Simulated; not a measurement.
# ZnGeIn2, PBE: a self-consistent calculation at fixed positions

Program: an electronic-structure code (development build), plane waves with its own PAW datasets. The cell is a known structure type with other elements put in, at an estimated volume, with no exact symmetry. It was generated, and needn't be a real material.

## Input

Lengths are in Å, energies in eV and positions fractional. Keys for the starting density, mixing and convergence are left out.

```yaml
crystal:
  lattice:
    - [0.03958864, 3.54378808, 3.60460984]
    - [3.62019035, -0.02863993, 3.67283841]
    - [3.57303746, 3.56486376, 0.01851296]
  atoms:
    - { symbol: Zn, position: [0.786699, 0.731636, 0.727836] }
    - { symbol: Ge, position: [0.509671, 0.468347, 0.459221] }
    - { symbol: In, position: [0.038278, 0.989932, 0.988347] }
    - { symbol: In, position: [0.239518, 0.226305, 0.264743] }
kpoints:
  mp_grid: { grid: [5, 4, 4], shift: [0.5, 0.0, 0.0] }
magnetization:
  spin_polarized: false
scf:
  occupations: { method: methfessel_paxton, width: 0.0284 }
  lower_state_search: "off"
hamiltonian:
  pseudopotentials: { kind: paw }
  xc: pbe
basis:
  ecutwfc: 420
```

## Result

- Free energy: -18808.6916 eV per cell, -4702.1729 eV per atom (its zero depends on the PAW datasets)
- Energy extrapolated to zero smearing: -18808.6917 eV per cell
- Valence electrons: 52
- k-points at the start of the run: 42
- Spin: not polarised

Electrons near each atom are the smooth valence density's integral over a sphere (radii in Å: Zn 1.40, Ge 1.40, In 1.40). The spheres may overlap, only waves up to 11 Å⁻¹ are summed, and the values aren't ionic charges.

| Atom | Electrons |
|---|---|
| Zn 1 | 10.97 |
| Ge 2 | 12.60 |
| In 3 | 11.44 |
| In 4 | 11.39 |

Long-wave Fourier components of the smooth valence density, as its integral over the cell times exp(-iG·r), in electrons:

| h k l | d, Å | Re | Im |
|---|---|---|---|
| 0 1 0 | 4.202 | -1.24 | -1.34 |
| 1 1 1 | 4.158 | -1.88 | -5.64 |
| 0 0 1 | 4.130 | -3.64 | -1.93 |
| 1 0 0 | 4.098 | 0.83 | -1.51 |
| 1 1 0 | 3.628 | 1.40 | -0.88 |
| 0 1 1 | 3.576 | 0.53 | 3.02 |
| 1 0 1 | 3.568 | 1.09 | 1.69 |
| 1 2 1 | 2.578 | 27.6 | 7.45 |
| 0 1 -1 | 2.562 | 29.1 | 0.80 |
| 1 -1 0 | 2.528 | 27.9 | -7.21 |
| 2 1 1 | 2.527 | 27.8 | 0.31 |
| 1 1 2 | 2.524 | 27.0 | 6.46 |
| 1 0 -1 | 2.517 | 27.5 | -6.36 |
| 1 2 0 | 2.205 | -3.96 | -5.03 |

This state isn't known to be the ground state.
